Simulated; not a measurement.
# Cu2Cl2O2, LDA +U: a self-consistent calculation at fixed positions

Program: an electronic-structure code (development build), plane waves with its own PAW datasets. The cell is a known structure type with other elements put in, at an estimated volume. It was generated, and needn't be a real material.

## Input

Lengths are in Å, energies in eV and positions fractional. Keys for the starting density, mixing and convergence are left out.

```yaml
crystal:
  lattice:
    - [3.81632231, 0.0, 0.0]
    - [0.0, 7.78529763, 0.0]
    - [0.0, 0.0, 3.35836327]
  atoms:
    - { symbol: Cu, position: [0.0, 0.097, 0.5], spin: 1, spin_axis: [0.17835, 0.84088, 0.51099] }
    - { symbol: Cu, position: [0.5, 0.903, 0.0], spin: 1, spin_axis: [0.89831, 0.35527, 0.25848] }
    - { symbol: Cl, position: [0.0, 0.305, 0.0] }
    - { symbol: Cl, position: [0.5, 0.695, 0.5] }
    - { symbol: O, position: [0.0, 0.917, 0.0] }
    - { symbol: O, position: [0.5, 0.083, 0.5] }
kpoints:
  mp_grid: { grid: [5, 3, 5], shift: [0.0, 0.5, 0.5] }
magnetization:
  noncollinear: true
  spin_orbit: false
scf:
  occupations: { method: gaussian, width: 0.0155 }
hamiltonian:
  pseudopotentials: { kind: paw }
  xc: lda
  hubbard:
    projectors: all-electron-ortho-atomic
    sites: [{ species: Cu, l: d, u_eff: 2.37 }]
basis:
  ecutwfc: 420
```

## Result

- Free energy: -16304.9723 eV per cell, -2717.4954 eV per atom (its zero depends on the PAW datasets)
- Energy extrapolated to zero smearing: -16304.9721 eV per cell
- Valence electrons: 64
- k-points at the start of the run: 75
- Spin: spinor wavefunctions
- Total spin moment of the cell: about (1.4, 1.6, 1.0) μB

Electrons near each atom are the smooth valence density's integral over a sphere (radii in Å: Cu 1.40, Cl 1.28, O 0.95). The spheres may overlap, only waves up to 11 Å⁻¹ are summed, and the values aren't ionic charges. The spin moments are the program's own, under a smooth weight round each atom that overlaps its neighbours', so an atom can show some of a neighbour's spin and they needn't add up to the total.

| Atom | Electrons | Spin moment (x, y, z), μB |
|---|---|---|
| Cu 1 | 18.95 | 0.28, 0.31, 0.20 |
| Cu 2 | 18.95 | 0.28, 0.31, 0.20 |
| Cl 3 | 6.09 | 0.17, 0.18, 0.12 |
| Cl 4 | 6.09 | 0.17, 0.18, 0.12 |
| O 5 | 5.51 | 0.27, 0.30, 0.19 |
| O 6 | 5.51 | 0.27, 0.30, 0.19 |

Eigenvalues of the Hubbard occupation matrices (spin and orbital together):

- Cu 1 3d: 0.75 0.76 0.86 0.98 0.99 0.99 0.99 1.00 1.00 1.00
- Cu 2 3d: 0.75 0.76 0.86 0.98 0.99 0.99 0.99 1.00 1.00 1.00

Long-wave Fourier components of the smooth valence density, as its integral over the cell times exp(-iG·r), in electrons:

| h k l | d, Å | Re | Im |
|---|---|---|---|
| 0 1 0 | 7.785 | 35.2 | 0.00 |
| 0 2 0 | 3.893 | 8.76 | 0.00 |
| 1 1 0 | 3.427 | 0.00 | -20.2 |
| 1 -1 0 | 3.427 | 0.00 | 20.2 |
| 0 1 1 | 3.084 | 0.00 | 14.3 |
| 0 1 -1 | 3.084 | 0.00 | 14.3 |
| 1 2 0 | 2.725 | 0.00 | -15.2 |
| 1 -2 0 | 2.725 | 0.00 | 15.2 |
| 0 3 0 | 2.595 | -2.16 | 0.00 |
| 0 2 1 | 2.543 | 0.00 | 34.9 |
| 0 2 -1 | 2.543 | 0.00 | 34.9 |
| 1 0 1 | 2.521 | -13.7 | 0.00 |
| 1 0 -1 | 2.521 | -13.7 | 0.00 |
| 1 1 1 | 2.398 | -16.3 | 0.00 |

This state isn't known to be the ground state.
